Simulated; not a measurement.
# Mg2Pb2Li4, PBE: a self-consistent calculation at fixed positions

Program: an electronic-structure code (development build), plane waves with its own PAW datasets. The cell is a crystal's, with a point defect. It was generated, and needn't be a real material.

## Input

Lengths are in Å, energies in eV and positions fractional. Keys for the starting density, mixing and convergence are left out.

```yaml
crystal:
  lattice:
    - [-3.490283, 6.877529, 3.527548]
    - [3.401869, 0.018191, 3.402753]
    - [3.434548, 3.418141, -0.014488]
  atoms:
    - { symbol: Mg, position: [0.014078, 0.996397, 0.988398] }
    - { symbol: Mg, position: [0.530546, 0.42753, 0.99612] }
    - { symbol: Pb, position: [0.232395, 0.751745, 0.514335] }
    - { symbol: Li, position: [0.736163, 0.261978, 0.522611] }
    - { symbol: Pb, position: [0.116979, 0.464186, 0.226226] }
    - { symbol: Li, position: [0.64546, 0.832991, 0.22837] }
    - { symbol: Li, position: [0.390673, 0.075917, 0.825924] }
    - { symbol: Li, position: [0.889045, 0.652689, 0.729638] }
kpoints:
  mp_grid: { grid: [3, 5, 5], shift: [0.5, 0.0, 0.5] }
magnetization:
  spin_polarized: false
scf:
  occupations: { method: fermi_dirac }
  lower_state_search: "off"
hamiltonian:
  pseudopotentials: { kind: paw }
  xc: pbe
basis:
  ecutwfc: 420
```

## Result

- Free energy: -28477.9891 eV per cell, -3559.7486 eV per atom (its zero depends on the PAW datasets)
- Energy extrapolated to zero smearing: -28477.9378 eV per cell
- Valence electrons: 60
- k-points at the start of the run: 38
- Spin: not polarised

Electrons near each atom are the smooth valence density's integral over a sphere (radii in Å: Mg 1.40, Pb 1.40, Li 1.40). The spheres may overlap, only waves up to 11 Å⁻¹ are summed, and the values aren't ionic charges.

| Atom | Electrons |
|---|---|
| Mg 1 | 9.06 |
| Mg 2 | 8.85 |
| Pb 3 | 12.22 |
| Li 4 | 2.59 |
| Pb 5 | 12.30 |
| Li 6 | 2.61 |
| Li 7 | 2.69 |
| Li 8 | 2.66 |

Long-wave Fourier components of the smooth valence density, as the integral over the cell of the density times exp(-iG·r), in electrons:

| h k l | d, Å | Re | Im |
|---|---|---|---|
| 1 0 0 | 8.038 | 8.98 | -15.2 |
| 0 1 1 | 4.123 | -0.96 | -2.46 |
| 1 0 1 | 4.122 | -5.22 | 1.56 |
| 0 1 0 | 4.108 | -6.96 | 4.76 |
| 2 0 0 | 4.019 | 4.92 | -14.3 |
| 0 0 1 | 3.973 | 6.62 | -5.61 |
| 1 1 1 | 3.951 | 5.73 | 9.33 |
| 1 -1 0 | 3.923 | -2.68 | -1.51 |
| 1 1 0 | 3.440 | 11.9 | 6.35 |
| 1 -1 -1 | 3.440 | 10.1 | -6.54 |
| 2 0 1 | 3.424 | 11.1 | -2.76 |
| 1 0 -1 | 3.181 | 2.76 | 9.65 |
| 2 1 1 | 3.158 | 5.19 | 6.95 |
| 2 -1 0 | 3.136 | 0.88 | 17.5 |

This state isn't known to be the ground state.
